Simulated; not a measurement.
# O4N4Sc4, PBEsol: a self-consistent calculation at fixed positions

Program: an electronic-structure code (development build), plane waves with its own PAW datasets. The cell is a known structure type with other elements put in, then strained and with its atoms displaced. It was generated, and needn't be a real material.

## Input

Lengths are in Å, energies in eV and positions fractional. Keys for the starting density, mixing and convergence are left out.

```yaml
crystal:
  lattice:
    - [5.117191, 0.008875, 0.042087]
    - [0.008988, 5.084841, -0.101896]
    - [-0.906318, -0.105111, 5.204972]
  atoms:
    - { symbol: O, position: [0.047905, 0.31698, 0.33192] }
    - { symbol: O, position: [0.942575, 0.827595, 0.163426] }
    - { symbol: O, position: [0.930548, 0.663959, 0.637983] }
    - { symbol: O, position: [0.065041, 0.182665, 0.860582] }
    - { symbol: "N", position: [0.433158, 0.752345, 0.464395] }
    - { symbol: "N", position: [0.549453, 0.250737, 0.022593] }
    - { symbol: "N", position: [0.571227, 0.246234, 0.528232] }
    - { symbol: "N", position: [0.420121, 0.724384, 0.976476] }
    - { symbol: Sc, position: [0.283419, 0.034305, 0.211585] }
    - { symbol: Sc, position: [0.700877, 0.540717, 0.288331] }
    - { symbol: Sc, position: [0.708713, 0.937445, 0.768206] }
    - { symbol: Sc, position: [0.275367, 0.447838, 0.704012] }
kpoints:
  mp_grid: { grid: [4, 4, 4], shift: [0.0, 0.5, 0.0] }
magnetization:
  spin_polarized: false
scf:
  occupations: { method: gaussian, width: 0.0114 }
  lower_state_search: "off"
hamiltonian:
  pseudopotentials: { kind: paw }
  xc: pbesol
basis:
  ecutwfc: 420
```

## Result

- Free energy: -12204.4812 eV per cell, -1017.0401 eV per atom (its zero depends on the PAW datasets)
- Energy extrapolated to zero smearing: -12204.4806 eV per cell
- Valence electrons: 88
- k-points at the start of the run: 32
- Spin: not polarised

Electrons near each atom are the smooth valence density's integral over a sphere (radii in Å: O 0.95, N 1.02, Sc 1.40). The spheres may overlap, only waves up to 11 Å⁻¹ are summed, and the values aren't ionic charges.

| Atom | Electrons |
|---|---|
| O 1 | 5.54 |
| O 2 | 5.52 |
| O 3 | 5.62 |
| O 4 | 5.53 |
| N 5 | 4.69 |
| N 6 | 4.60 |
| N 7 | 4.62 |
| N 8 | 4.64 |
| Sc 9 | 10.41 |
| Sc 10 | 10.39 |
| Sc 11 | 10.16 |
| Sc 12 | 10.33 |

Long-wave Fourier components of the smooth valence density, as its integral over the cell times exp(-iG·r), in electrons:

| h k l | d, Å | Re | Im |
|---|---|---|---|
| 0 0 1 | 5.209 | -1.35 | -1.18 |
| 0 1 0 | 5.082 | -0.94 | 0.40 |
| 1 0 0 | 5.048 | -3.61 | -0.62 |
| 1 0 -1 | 3.963 | 0.64 | -2.10 |
| 0 1 -1 | 3.712 | 10.4 | -0.31 |
| 1 -1 0 | 3.587 | 8.65 | 0.28 |
| 1 1 0 | 3.576 | -8.17 | -1.36 |
| 0 1 1 | 3.567 | 10.6 | -1.70 |
| 1 0 1 | 3.361 | -0.06 | -2.48 |
| 1 1 -1 | 3.168 | 25.5 | 2.24 |
| 1 -1 -1 | 3.084 | 24.3 | -0.24 |
| 1 -1 1 | 2.840 | -15.8 | 0.06 |
| 1 1 1 | 2.768 | -15.8 | -4.01 |
| 0 0 2 | 2.605 | -14.3 | -1.65 |

This state isn't known to be the ground state.
